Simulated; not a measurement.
# I4Zn2, a composed functional: a self-consistent calculation at fixed positions

Program: an electronic-structure code (development build), plane waves with its own PAW datasets. The cell is a known structure type with other elements put in, then strained and with its atoms displaced. It was generated, and needn't be a real material.

## Input

Lengths are in Å, energies in eV and positions fractional. Keys for the starting density, mixing and convergence are left out.

```yaml
crystal:
  lattice:
    - [-0.062706, 0.007301, 6.271427]
    - [6.068116, -0.002485, -0.062602]
    - [3.063078, 5.858128, -3.16017]
  atoms:
    - { symbol: I, position: [0.099772, 0.07542, 0.246029] }
    - { symbol: I, position: [0.936008, 0.87557, 0.790035] }
    - { symbol: I, position: [0.313347, 0.305089, 0.755714] }
    - { symbol: I, position: [0.615845, 0.654521, 0.236857] }
    - { symbol: Zn, position: [0.26621, 0.024685, 0.026344] }
    - { symbol: Zn, position: [0.766397, 0.000412, 0.040498] }
kpoints:
  mp_grid: { grid: [2, 2, 2], shift: [0, 0, 0] }
magnetization:
  spin_polarized: false
scf:
  occupations: { method: fermi_dirac }
hamiltonian:
  pseudopotentials: { kind: paw }
  xc: { preset: r2scan0, exx: 0.104 }
basis:
  ecutwfc: 500
```

## Result

The hybrid ran on the mesh above. Its free energy and density were then corrected to a 3×4×3 mesh, by adding the change that an r2SCAN run showed between the two meshes.

- Free energy: -36763.3341 eV per cell, -6127.2223 eV per atom (its zero depends on the PAW datasets)
- Valence electrons: 92
- k-points at the start of the run: 8
- Spin: not polarised

Electrons near each atom are the smooth valence density's integral over a sphere (radii in Å: I 1.40, Zn 1.40). The spheres may overlap, only waves up to 11 Å⁻¹ are summed, and the values aren't ionic charges.

| Atom | Electrons |
|---|---|
| I 1 | 15.41 |
| I 2 | 15.20 |
| I 3 | 15.37 |
| I 4 | 15.22 |
| Zn 5 | 12.05 |
| Zn 6 | 11.68 |

Long-wave Fourier components of the smooth valence density, as the integral over the cell of the density times exp(-iG·r), in electrons:

| h k l | d, Å | Re | Im |
|---|---|---|---|
| 0 0 1 | 5.863 | 26.6 | -4.69 |
| 1 0 0 | 5.535 | 8.58 | -6.44 |
| 1 0 -1 | 5.524 | -7.28 | -4.95 |
| 0 1 0 | 5.390 | 30.6 | 0.36 |
| 0 1 1 | 5.387 | 30.8 | -2.74 |
| 1 -1 -1 | 4.405 | -1.02 | -0.23 |
| 1 1 0 | 4.317 | -1.89 | -3.35 |
| 1 -1 0 | 3.526 | 46.1 | -3.89 |
| 1 -1 -2 | 3.518 | -45.7 | -0.39 |
| 1 1 1 | 3.478 | -39.0 | -5.98 |
| 1 1 -1 | 3.474 | 37.8 | 9.50 |
| 1 0 1 | 3.321 | 9.51 | 5.54 |
| 1 0 -2 | 3.314 | -6.45 | -0.39 |
| 0 1 -1 | 3.287 | 11.9 | 4.20 |

This state isn't known to be the ground state.
